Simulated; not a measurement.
# H4S2, a composed functional: a self-consistent calculation at fixed positions

Program: an electronic-structure code (development build), plane waves with its own PAW datasets. The cell is a known structure type with other elements put in, at an estimated volume, with no exact symmetry. It was generated, and needn't be a real material.

## Input

Lengths are in Å, energies in eV and positions fractional. Keys for the starting density, mixing and convergence are left out.

```yaml
crystal:
  lattice:
    - [-2.9492144, 6.06082844, 3.02956809]
    - [2.75373184, -0.03575226, 2.90559005]
    - [2.79192077, 2.988738, -0.07394119]
  atoms:
    - { symbol: H, position: [0.131847, 0.442779, 0.261903] }
    - { symbol: H, position: [0.643633, 0.895024, 0.276412] }
    - { symbol: H, position: [0.351249, 0.155673, 0.820977] }
    - { symbol: H, position: [0.869815, 0.666109, 0.76703] }
    - { symbol: S, position: [0.964144, 0.993322, 0.031224] }
    - { symbol: S, position: [0.504834, 0.505719, 0.98146] }
kpoints:
  mp_grid: { grid: [3, 5, 5], shift: [0.5, 0.0, 0.0] }
magnetization:
  spin_polarized: false
scf:
  occupations: { method: fermi_dirac, width: 0.097 }
  lower_state_search: "off"
hamiltonian:
  pseudopotentials: { kind: paw }
  xc: { exchange: pbe, correlation: lyp }
basis:
  ecutwfc: 420
```

## Result

- Free energy: -1861.0559 eV per cell, -310.1760 eV per atom (its zero depends on the PAW datasets)
- Energy extrapolated to zero smearing: -1861.0341 eV per cell
- Valence electrons: 16
- k-points at the start of the run: 38
- Spin: not polarised

Electrons near each atom are the smooth valence density's integral over a sphere (radii in Å: H 0.66, S 1.32). The spheres may overlap, only waves up to 11 Å⁻¹ are summed, and the values aren't ionic charges.

| Atom | Electrons |
|---|---|
| H 1 | 0.40 |
| H 2 | 0.41 |
| H 3 | 0.40 |
| H 4 | 0.41 |
| S 5 | 4.80 |
| S 6 | 4.79 |

Long-wave Fourier components of the smooth valence density, as the integral over the cell of the density times exp(-iG·r), in electrons:

| h k l | d, Å | Re | Im |
|---|---|---|---|
| 1 0 0 | 6.922 | -0.01 | 1.26 |
| 1 0 1 | 3.611 | -0.05 | -0.38 |
| 0 1 0 | 3.534 | -0.07 | 0.45 |
| 2 0 0 | 3.461 | 5.50 | 1.19 |
| 0 0 1 | 3.422 | 6.18 | -0.29 |
| 0 1 1 | 3.375 | 0.12 | -0.83 |
| 1 -1 0 | 3.360 | 6.03 | 0.56 |
| 1 1 1 | 3.306 | 5.90 | 0.38 |
| 2 0 1 | 3.018 | 2.89 | 1.29 |
| 1 1 0 | 2.971 | 2.81 | 1.11 |
| 1 -1 -1 | 2.819 | 2.54 | -0.35 |
| 1 0 -1 | 2.714 | -0.23 | 0.93 |
| 2 1 1 | 2.702 | -0.08 | 0.57 |
| 2 -1 0 | 2.684 | -0.34 | 0.92 |

This state isn't known to be the ground state.
